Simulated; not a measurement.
# Al2LuGe2, HSE06: a self-consistent calculation at fixed positions

Program: an electronic-structure code (development build), plane waves with its own PAW datasets. The cell is strained, with displaced atoms. It was generated, and needn't be a real material.

## Input

Lengths are in Å, energies in eV and positions fractional. Keys for the starting density, mixing and convergence are left out.

```yaml
crystal:
  lattice:
    - [3.950897, -0.090094, 0.002762]
    - [-2.053472, 3.589597, 0.06295]
    - [0.004393, 0.11812, 6.551035]
  atoms:
    - { symbol: Al, position: [0.360063, 0.667294, 0.635751] }
    - { symbol: Al, position: [0.619082, 0.284317, 0.366374] }
    - { symbol: Lu, position: [0.017877, 0.016583, 0.968467] }
    - { symbol: Ge, position: [0.414838, 0.692383, 0.233799] }
    - { symbol: Ge, position: [0.633862, 0.336259, 0.746371] }
kpoints:
  mp_grid: { grid: [4, 3, 2], shift: [0, 0, 0] }
magnetization:
  spin_polarized: false
scf:
  occupations: { method: fermi_dirac }
hamiltonian:
  pseudopotentials: { kind: paw }
  xc: hse06
basis:
  ecutwfc: 420
```

## Result

The hybrid ran on the mesh above. Its free energy and density were then corrected to a 5×5×3 mesh, by adding the change that a PBE run showed between the two meshes.

- Free energy: -24400.1940 eV per cell, -4880.0388 eV per atom (its zero depends on the PAW datasets)
- Valence electrons: 59
- k-points at the start of the run: 14
- Spin: not polarised

Electrons near each atom are the smooth valence density's integral over a sphere (radii in Å: Al 1.40, Lu 1.40, Ge 1.40). The spheres may overlap, only waves up to 11 Å⁻¹ are summed, and the values aren't ionic charges.

| Atom | Electrons |
|---|---|
| Al 1 | 2.40 |
| Al 2 | 2.26 |
| Lu 3 | 23.05 |
| Ge 4 | 13.36 |
| Ge 5 | 13.56 |

Long-wave Fourier components of the smooth valence density, as its integral over the cell times exp(-iG·r), in electrons:

| h k l | d, Å | Re | Im |
|---|---|---|---|
| 0 0 1 | 6.548 | 20.4 | 4.54 |
| 0 1 0 | 3.540 | 8.78 | -1.19 |
| 1 -1 0 | 3.516 | 13.0 | 0.24 |
| 1 0 0 | 3.384 | 1.25 | 0.34 |
| 0 0 2 | 3.274 | -3.84 | 4.44 |
| 0 1 1 | 3.162 | 34.8 | 1.07 |
| 1 -1 -1 | 3.118 | -1.16 | -1.26 |
| 1 -1 1 | 3.078 | 35.7 | 3.35 |
| 0 1 -1 | 3.068 | -0.32 | -2.27 |
| 1 0 1 | 3.031 | 5.29 | 2.69 |
| 1 0 -1 | 2.983 | 27.6 | -7.73 |
| 0 1 2 | 2.448 | 23.1 | 4.69 |
| 1 -1 -2 | 2.415 | 16.1 | -6.32 |
| 1 -1 2 | 2.377 | 18.7 | 5.84 |

This state isn't known to be the ground state.
